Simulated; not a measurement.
# NiCl2, a composed functional: a self-consistent calculation at fixed positions

Program: an electronic-structure code (development build), plane waves with its own PAW datasets. The cell is a known structure type with other elements put in, then strained and with its atoms displaced. It was generated, and needn't be a real material.

## Input

Lengths are in Å, energies in eV and positions fractional. Keys for the starting density, mixing and convergence are left out.

```yaml
crystal:
  lattice:
    - [3.493215, 0.007315, 0.068081]
    - [-1.740272, 3.074546, -0.115484]
    - [-1.632704, 0.867987, 5.782187]
  atoms:
    - { symbol: Ni, position: [0.069658, 0.036629, 0.018535] }
    - { symbol: Cl, position: [0.233027, 0.703474, 0.767322] }
    - { symbol: Cl, position: [0.811998, 0.268142, 0.245069] }
kpoints:
  mp_grid: { grid: [6, 6, 3], shift: [0.5, 0.0, 0.0] }
magnetization:
  spin_polarized: false
scf:
  occupations: { method: methfessel_paxton, width: 0.0374 }
  lower_state_search: "off"
hamiltonian:
  pseudopotentials: { kind: paw }
  xc: { exchange: { b88: 0.39, slater: 0.61 }, correlation: pbesol }
basis:
  ecutwfc: 420
```

## Result

- Free energy: -7892.1090 eV per cell, -2630.7030 eV per atom (its zero depends on the PAW datasets)
- Energy extrapolated to zero smearing: -7892.1089 eV per cell
- Valence electrons: 32
- k-points at the start of the run: 54
- Spin: not polarised

Electrons near each atom are the smooth valence density's integral over a sphere (radii in Å: Ni 1.38, Cl 1.28). The spheres may overlap, only waves up to 11 Å⁻¹ are summed, and the values aren't ionic charges.

| Atom | Electrons |
|---|---|
| Ni 1 | 17.33 |
| Cl 2 | 6.10 |
| Cl 3 | 6.14 |

Long-wave Fourier components of the smooth valence density, as its integral over the cell times exp(-iG·r), in electrons:

| h k l | d, Å | Re | Im |
|---|---|---|---|
| 0 0 1 | 5.834 | 17.1 | -1.92 |
| 0 1 0 | 3.056 | 11.8 | -3.23 |
| 1 0 0 | 3.002 | 13.9 | -5.95 |
| 1 -1 -1 | 2.955 | 12.6 | -1.06 |
| 0 0 2 | 2.917 | 6.49 | -2.59 |
| 1 -1 0 | 2.917 | 6.62 | -1.23 |
| 1 0 -1 | 2.868 | 6.50 | -3.56 |
| 0 1 1 | 2.854 | 6.09 | -4.84 |
| 0 1 -1 | 2.581 | 17.5 | -0.77 |
| 1 0 1 | 2.507 | 15.3 | -7.37 |
| 1 -1 -2 | 2.424 | 16.6 | -0.38 |
| 1 -1 1 | 2.361 | 11.1 | -3.73 |
| 1 0 -2 | 2.288 | 9.74 | -2.28 |
| 0 1 2 | 2.252 | 10.4 | -5.15 |

This state isn't known to be the ground state.
